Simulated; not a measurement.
# Cs2FeI6Rb, PBE: a self-consistent calculation at fixed positions

Program: an electronic-structure code (development build), plane waves with its own PAW datasets. The cell is a known structure type with other elements put in, at an estimated volume. It was generated, and needn't be a real material.

## Input

Lengths are in Å, energies in eV and positions fractional. Keys for the starting density, mixing and convergence are left out.

```yaml
crystal:
  lattice:
    - [0.0, 5.88588, 5.88588]
    - [5.88588, 0.0, 5.88588]
    - [5.88588, 5.88588, 0.0]
  atoms:
    - { symbol: Cs, position: [0.75, 0.75, 0.75] }
    - { symbol: Cs, position: [0.25, 0.25, 0.25] }
    - { symbol: Fe, position: [0.0, 0.0, 0.0] }
    - { symbol: I, position: [0.7696, 0.7696, 0.2304] }
    - { symbol: I, position: [0.2304, 0.2304, 0.7696] }
    - { symbol: I, position: [0.2304, 0.7696, 0.7696] }
    - { symbol: I, position: [0.7696, 0.2304, 0.2304] }
    - { symbol: I, position: [0.7696, 0.2304, 0.7696] }
    - { symbol: I, position: [0.2304, 0.7696, 0.2304] }
    - { symbol: Rb, position: [0.5, 0.5, 0.5] }
kpoints:
  mp_grid: { grid: [3, 3, 3], shift: [0.0, 0.0, 0.0] }
magnetization:
  spin_polarized: false
scf:
  occupations: { method: gaussian, width: 0.0639 }
  lower_state_search: "off"
hamiltonian:
  pseudopotentials: { kind: paw }
  xc: pbe
basis:
  ecutwfc: 420
```

## Result

- Free energy: -64174.7129 eV per cell, -6417.4713 eV per atom (its zero depends on the PAW datasets)
- Energy extrapolated to zero smearing: -64174.6888 eV per cell
- Valence electrons: 145
- k-points at the start of the run: 4
- Spin: not polarised

Electrons near each atom are the smooth valence density's integral over a sphere (radii in Å: Cs 1.40, Fe 1.40, I 1.40, Rb 1.40). The spheres may overlap, only waves up to 11 Å⁻¹ are summed, and the values aren't ionic charges.

| Atom | Electrons |
|---|---|
| Cs 1 | 6.67 |
| Cs 2 | 6.67 |
| Fe 3 | 15.35 |
| I 4 | 15.12 |
| I 5 | 15.12 |
| I 6 | 15.12 |
| I 7 | 15.12 |
| I 8 | 15.12 |
| I 9 | 15.12 |
| Rb 10 | 7.55 |

Long-wave Fourier components of the smooth valence density, as its integral over the cell times exp(-iG·r), in electrons:

| h k l | d, Å | Re | Im |
|---|---|---|---|
| 0 0 1 | 6.796 | 18.5 | 0.00 |
| 0 1 0 | 6.796 | 18.5 | 0.00 |
| 1 0 0 | 6.796 | 18.5 | 0.00 |
| 1 1 1 | 6.796 | 18.5 | 0.00 |
| 0 1 1 | 5.886 | 38.6 | 0.00 |
| 1 0 1 | 5.886 | 38.6 | 0.00 |
| 1 1 0 | 5.886 | 38.6 | 0.00 |
| 0 1 -1 | 4.162 | 4.56 | 0.00 |
| 1 0 -1 | 4.162 | 4.56 | 0.00 |
| 1 1 2 | 4.162 | 4.56 | 0.00 |
| 1 2 1 | 4.162 | 4.56 | 0.00 |
| 1 -1 0 | 4.162 | 4.56 | 0.00 |
| 2 1 1 | 4.162 | 4.56 | 0.00 |
| 0 1 2 | 3.549 | 4.68 | 0.00 |

This state isn't known to be the ground state.
